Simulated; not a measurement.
# CrSmO3, PBE: a self-consistent calculation at fixed positions

Program: an electronic-structure code (development build), plane waves with its own PAW datasets. The cell is a known structure type with other elements put in, at an estimated volume. It was generated, and needn't be a real material.

## Input

Lengths are in Å, energies in eV and positions fractional. Keys for the starting density, mixing and convergence are left out.

```yaml
crystal:
  lattice:
    - [3.76884059, 0.0, 0.0]
    - [0.0, 3.76884059, 0.0]
    - [0.0, 0.0, 3.76884059]
  atoms:
    - { symbol: Cr, position: [0.5, 0.5, 0.5], spin: 3, spin_axis: [0.0, 0.0, 1.0] }
    - { symbol: Sm, position: [0.0, 0.0, 0.0], spin: 5, spin_axis: [0.0, 0.0, 1.0] }
    - { symbol: O, position: [0.5, 0.5, 0.0] }
    - { symbol: O, position: [0.0, 0.5, 0.5] }
    - { symbol: O, position: [0.5, 0.0, 0.5] }
kpoints:
  mp_grid: { grid: [5, 5, 5], shift: [0.5, 0.5, 0.5] }
magnetization:
  noncollinear: true
  spin_orbit: false
scf:
  occupations: { method: cold, width: 0.0131 }
hamiltonian:
  pseudopotentials: { kind: paw }
  xc: pbe
basis:
  ecutwfc: 420
```

## Result

- Free energy: -13329.6162 eV per cell, -2665.9232 eV per atom (its zero depends on the PAW datasets)
- Energy extrapolated to zero smearing: -13329.6159 eV per cell
- Valence electrons: 48
- k-points at the start of the run: 10
- Spin: spinor wavefunctions
- Total spin moment of the cell: about (0.0, 0.0, 8.0) μB

Electrons near each atom are the smooth valence density's integral over a sphere (radii in Å: Cr 1.40, Sm 1.40, O 0.95). The spheres may overlap, only waves up to 11 Å⁻¹ are summed, and the values aren't ionic charges. The spin moments are the program's own, under a smooth weight round each atom that overlaps its neighbours', so an atom can show some of a neighbour's spin and they needn't add up to the total.

| Atom | Electrons | Spin moment (x, y, z), μB |
|---|---|---|
| Cr 1 | 15.10 | 0.00, 0.00, 2.14 |
| Sm 2 | 13.69 | 0.00, 0.00, 5.18 |
| O 3 | 5.78 | 0.00, 0.00, 0.33 |
| O 4 | 5.78 | 0.00, 0.00, 0.33 |
| O 5 | 5.78 | 0.00, 0.00, 0.33 |

Long-wave Fourier components of the smooth valence density, as the integral over the cell of the density times exp(-iG·r), in electrons:

| h k l | d, Å | Re | Im |
|---|---|---|---|
| 0 0 1 | 3.769 | -5.05 | 0.00 |
| 0 1 0 | 3.769 | -5.05 | 0.00 |
| 1 0 0 | 3.769 | -5.05 | 0.00 |
| 0 1 1 | 2.665 | 12.1 | 0.00 |
| 0 1 -1 | 2.665 | 12.1 | 0.00 |
| 1 0 1 | 2.665 | 12.1 | 0.00 |
| 1 0 -1 | 2.665 | 12.1 | 0.00 |
| 1 1 0 | 2.665 | 12.1 | 0.00 |
| 1 -1 0 | 2.665 | 12.1 | 0.00 |
| 1 1 1 | 2.176 | 8.90 | 0.00 |
| 1 1 -1 | 2.176 | 8.90 | 0.00 |
| 1 -1 1 | 2.176 | 8.90 | 0.00 |
| 1 -1 -1 | 2.176 | 8.90 | 0.00 |
| 0 0 2 | 1.884 | 19.1 | 0.00 |

This state isn't known to be the ground state. An open f shell has many self-consistent states, and a run often ends in a higher one.
